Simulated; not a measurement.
# S, PBE: a self-consistent calculation at fixed positions

Program: an electronic-structure code (development build), plane waves with its own PAW datasets. The system is an isolated atom, molecule or cluster in a periodic box.

## Input

Lengths are in Å, energies in eV and positions fractional. Keys for the starting density, mixing and convergence are left out.

```yaml
crystal:
  lattice:
    - [6.569416, 0.0, 0.0]
    - [0.0, 9.711494, 0.0]
    - [0.0, 0.0, 7.475794]
  atoms:
    - { symbol: S, position: [0.38467, 0.323079, 0.159555] }
kpoints:
  mp_grid: { grid: [1, 1, 1], shift: [0.0, 0.0, 0.0] }
magnetization:
  spin_polarized: false
scf:
  occupations: { method: fermi_dirac }
  lower_state_search: "off"
hamiltonian:
  pseudopotentials: { kind: paw }
  xc: pbe
basis:
  ecutwfc: 420
```

## Result

- Free energy: -898.3323 eV per cell, -898.3323 eV per atom (its zero depends on the PAW datasets)
- Energy extrapolated to zero smearing: -898.1413 eV per cell
- Valence electrons: 6
- k-points at the start of the run: 1
- Spin: not polarised

Electrons near each atom are the smooth valence density's integral over a sphere (radii in Å: S 1.32). The spheres may overlap, only waves up to 11 Å⁻¹ are summed, and the values aren't ionic charges.

| Atom | Electrons |
|---|---|
| S 1 | 4.70 |

Long-wave Fourier components of the smooth valence density, as its integral over the cell times exp(-iG·r), in electrons:

| h k l | d, Å | Re | Im |
|---|---|---|---|
| 0 1 0 | 9.711 | -2.43 | -4.92 |
| 0 0 1 | 7.476 | 2.79 | -4.36 |
| 1 0 0 | 6.569 | -3.71 | -3.29 |
| 0 1 1 | 5.924 | -4.72 | -0.52 |
| 0 1 -1 | 5.924 | 2.45 | -4.06 |
| 1 1 0 | 5.441 | -1.19 | 4.39 |
| 1 -1 0 | 5.441 | 4.22 | -1.72 |
| 1 0 1 | 4.935 | -4.13 | 1.18 |
| 1 0 -1 | 4.935 | 0.67 | -4.24 |
| 0 2 0 | 4.856 | -2.57 | 3.37 |
| 1 1 1 | 4.399 | 2.65 | 2.92 |
| 1 1 -1 | 4.399 | -3.77 | 1.18 |
| 1 -1 1 | 4.399 | 0.71 | -3.88 |
| 1 -1 -1 | 4.399 | 3.22 | 2.28 |

This state isn't known to be the ground state.
